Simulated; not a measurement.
# BiN2W2, HSE06: a self-consistent calculation at fixed positions

Program: an electronic-structure code (development build), plane waves with its own PAW datasets. The cell is a known structure type with other elements put in, at an estimated volume. It was generated, and needn't be a real material.

## Input

Lengths are in Å, energies in eV and positions fractional. Keys for the starting density, mixing and convergence are left out.

```yaml
crystal:
  lattice:
    - [1.75215, 3.034807, 0.0]
    - [-1.75215, 3.034807, 0.0]
    - [0.0, 0.0, 6.033188]
  atoms:
    - { symbol: Bi, position: [0.0, 0.0, 0.0] }
    - { symbol: "N", position: [0.33333, 0.33334, 0.2759] }
    - { symbol: "N", position: [0.66667, 0.66666, 0.7241] }
    - { symbol: W, position: [0.33333, 0.33334, 0.622], spin: 1.0 }
    - { symbol: W, position: [0.66667, 0.66666, 0.378], spin: 1.0 }
kpoints:
  mp_grid: { grid: [4, 4, 2], shift: [0, 0, 0] }
magnetization:
  spin_polarized: true
scf:
  occupations: { method: fermi_dirac }
hamiltonian:
  pseudopotentials: { kind: paw }
  xc: hse06
basis:
  ecutwfc: 420
```

## Result

The hybrid ran on the mesh above. Its free energy and density were then corrected to a 6×6×3 mesh, by adding the change that a PBE run showed between the two meshes.

- Free energy: -33934.4989 eV per cell, -6786.8998 eV per atom (its zero depends on the PAW datasets)
- Valence electrons: 53
- k-points at the start of the run: 8
- Spin: collinear, with every site's spin moment under 0.01 μB

Electrons near each atom are the smooth valence density's integral over a sphere (radii in Å: Bi 1.40, N 1.02, W 1.40). The spheres may overlap, only waves up to 11 Å⁻¹ are summed, and the values aren't ionic charges.

| Atom | Electrons |
|---|---|
| Bi 1 | 12.92 |
| N 2 | 5.09 |
| N 3 | 5.09 |
| W 4 | 13.23 |
| W 5 | 13.23 |

Long-wave Fourier components of the smooth valence density, as its integral over the cell times exp(-iG·r), in electrons:

| h k l | d, Å | Re | Im |
|---|---|---|---|
| 0 0 1 | 6.033 | -5.87 | 0.00 |
| 0 1 0 | 3.035 | -2.90 | 0.00 |
| 1 0 0 | 3.035 | -2.90 | 0.00 |
| 1 1 0 | 3.035 | -2.90 | 0.00 |
| 0 0 2 | 3.017 | 2.18 | 0.00 |
| 0 1 1 | 2.711 | 14.7 | 0.00 |
| 0 1 -1 | 2.711 | 9.69 | 0.00 |
| 1 0 1 | 2.711 | 14.7 | 0.00 |
| 1 0 -1 | 2.711 | 9.69 | 0.00 |
| 1 1 1 | 2.711 | 9.69 | 0.00 |
| 1 1 -1 | 2.711 | 14.7 | 0.00 |
| 0 1 2 | 2.139 | 0.56 | 0.00 |
| 0 1 -2 | 2.139 | 13.4 | 0.00 |
| 1 0 2 | 2.139 | 0.56 | 0.00 |

This state isn't known to be the ground state.
